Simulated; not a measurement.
# Rb2Pa2F12, PBE: a self-consistent calculation at fixed positions

Program: an electronic-structure code (development build), plane waves with its own PAW datasets. The cell is disordered. It was generated, and needn't be a real material.

## Input

Lengths are in Å, energies in eV and positions fractional. Keys for the starting density, mixing and convergence are left out.

```yaml
crystal:
  lattice:
    - [6.605267, 0.26424, 0.748275]
    - [-0.821062, 6.961396, -0.998691]
    - [0.273342, 0.467017, 6.932403]
  atoms:
    - { symbol: Rb, position: [0.406007, 0.871687, 0.129198] }
    - { symbol: Rb, position: [0.384869, 0.190915, 0.656607] }
    - { symbol: Pa, position: [0.66707, 0.711245, 0.590417] }
    - { symbol: Pa, position: [0.928383, 0.201261, 0.100548] }
    - { symbol: F, position: [0.067919, 0.748874, 0.893799] }
    - { symbol: F, position: [0.961775, 0.104192, 0.486939] }
    - { symbol: F, position: [0.031098, 0.599932, 0.198612] }
    - { symbol: F, position: [0.116729, 0.780022, 0.552747] }
    - { symbol: F, position: [0.2314, 0.537219, 0.893624] }
    - { symbol: F, position: [0.420951, 0.298282, 0.191236] }
    - { symbol: F, position: [0.807986, 0.341094, 0.494894] }
    - { symbol: F, position: [0.157895, 0.541593, 0.634199] }
    - { symbol: F, position: [0.824242, 0.215182, 0.718109] }
    - { symbol: F, position: [0.092214, 0.355378, 0.441607] }
    - { symbol: F, position: [0.888788, 0.81989, 0.222805] }
    - { symbol: F, position: [0.309641, 0.537089, 0.377386] }
kpoints:
  mp_grid: { grid: [3, 3, 3], shift: [0.0, 0.5, 0.5] }
magnetization:
  spin_polarized: false
scf:
  occupations: { method: fermi_dirac }
  lower_state_search: "off"
hamiltonian:
  pseudopotentials: { kind: paw }
  xc: pbe
basis:
  ecutwfc: 420
```

## Result

- Free energy: -43509.1838 eV per cell, -2719.3240 eV per atom (its zero depends on the PAW datasets)
- Energy extrapolated to zero smearing: -43508.6112 eV per cell
- Valence electrons: 128
- k-points at the start of the run: 14
- Spin: not polarised

Electrons near each atom are the smooth valence density's integral over a sphere (radii in Å: Rb 1.40, Pa 1.40, F 0.96). The spheres may overlap, only waves up to 11 Å⁻¹ are summed, and the values aren't ionic charges.

| Atom | Electrons |
|---|---|
| Rb 1 | 7.44 |
| Rb 2 | 7.44 |
| Pa 3 | 9.43 |
| Pa 4 | 9.35 |
| F 5 | 6.54 |
| F 6 | 6.57 |
| F 7 | 6.55 |
| F 8 | 6.54 |
| F 9 | 6.53 |
| F 10 | 6.57 |
| F 11 | 6.61 |
| F 12 | 6.48 |
| F 13 | 6.59 |
| F 14 | 6.52 |
| F 15 | 6.56 |
| F 16 | 6.52 |

Long-wave Fourier components of the smooth valence density, as the integral over the cell of the density times exp(-iG·r), in electrons:

| h k l | d, Å | Re | Im |
|---|---|---|---|
| 0 1 0 | 7.035 | -15.7 | -1.21 |
| 0 0 1 | 6.856 | -19.8 | -4.98 |
| 1 0 0 | 6.552 | 29.2 | -12.0 |
| 1 0 1 | 5.130 | -5.34 | -6.85 |
| 0 1 -1 | 5.080 | 8.17 | 7.69 |
| 1 -1 0 | 5.001 | -12.5 | 15.1 |
| 0 1 1 | 4.755 | 7.28 | 6.07 |
| 1 1 0 | 4.612 | 6.24 | 19.2 |
| 1 0 -1 | 4.422 | -4.85 | -2.95 |
| 1 -1 1 | 4.387 | -4.82 | -13.8 |
| 1 1 1 | 3.939 | -0.09 | 12.5 |
| 1 -1 -1 | 3.764 | -5.18 | 0.41 |
| 1 1 -1 | 3.724 | -1.63 | 2.24 |
| 0 2 0 | 3.518 | -24.4 | -5.37 |

This state isn't known to be the ground state.
